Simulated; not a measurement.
# Nb2S4Cs4, r2SCANh: a self-consistent calculation at fixed positions

Program: an electronic-structure code (development build), plane waves with its own PAW datasets. The cell is a known structure type with other elements put in, at an estimated volume. It was generated, and needn't be a real material.

## Input

Lengths are in Å, energies in eV and positions fractional. Keys for the starting density, mixing and convergence are left out.

```yaml
crystal:
  lattice:
    - [0.0, 0.0, 6.391934]
    - [7.562891, 0.0, 0.0]
    - [3.781446, 6.866794, -3.195967]
  atoms:
    - { symbol: Nb, position: [0.25, 0.0, 0.0] }
    - { symbol: Nb, position: [0.75, 0.0, 0.0] }
    - { symbol: S, position: [0.9047, 0.2732, 0.8094] }
    - { symbol: S, position: [0.0953, 0.7268, 0.1906] }
    - { symbol: S, position: [0.5953, 0.0826, 0.1906] }
    - { symbol: S, position: [0.4047, 0.9174, 0.8094] }
    - { symbol: Cs, position: [0.1504, 0.1924, 0.3008] }
    - { symbol: Cs, position: [0.8496, 0.8076, 0.6992] }
    - { symbol: Cs, position: [0.3496, 0.4932, 0.6992] }
    - { symbol: Cs, position: [0.6504, 0.5068, 0.3008] }
kpoints:
  mp_grid: { grid: [2, 2, 2], shift: [0, 0, 0] }
magnetization:
  spin_polarized: false
scf:
  occupations: { method: gaussian, width: 0.0693 }
hamiltonian:
  pseudopotentials: { kind: paw }
  xc: r2scanh
basis:
  ecutwfc: 500
```

## Result

The hybrid ran on the mesh above. Its free energy and density were then corrected to a 3×3×3 mesh, by adding the change that an r2SCAN run showed between the two meshes.

- Free energy: -35503.5336 eV per cell, -3550.3534 eV per atom (its zero depends on the PAW datasets)
- Valence electrons: 86
- k-points at the start of the run: 5
- Spin: not polarised

Electrons near each atom are the smooth valence density's integral over a sphere (radii in Å: Nb 1.40, S 1.32, Cs 1.40). The spheres may overlap, only waves up to 11 Å⁻¹ are summed, and the values aren't ionic charges.

| Atom | Electrons |
|---|---|
| Nb 1 | 11.40 |
| Nb 2 | 11.40 |
| S 3 | 5.43 |
| S 4 | 5.43 |
| S 5 | 5.43 |
| S 6 | 5.43 |
| Cs 7 | 6.70 |
| Cs 8 | 6.70 |
| Cs 9 | 6.70 |
| Cs 10 | 6.70 |

Long-wave Fourier components of the smooth valence density, as its integral over the cell times exp(-iG·r), in electrons:

| h k l | d, Å | Re | Im |
|---|---|---|---|
| 0 0 1 | 6.867 | 21.5 | 0.00 |
| 0 1 0 | 6.625 | 21.0 | 0.00 |
| 0 1 1 | 6.625 | 21.0 | 0.00 |
| 1 1 1 | 3.979 | -1.55 | 0.00 |
| 1 1 -1 | 3.979 | 1.55 | 0.00 |
| 1 -1 0 | 3.979 | 1.55 | 0.00 |
| 1 -1 -2 | 3.979 | -1.55 | 0.00 |
| 0 1 2 | 3.916 | 25.1 | 0.00 |
| 0 1 -1 | 3.916 | 25.1 | 0.00 |
| 0 2 1 | 3.781 | 0.68 | 0.00 |
| 0 0 2 | 3.433 | -6.41 | 0.00 |
| 0 2 0 | 3.312 | 13.7 | 0.00 |
| 0 2 2 | 3.312 | 13.7 | 0.00 |
| 2 0 -1 | 3.196 | 10.7 | 0.00 |

This state isn't known to be the ground state.
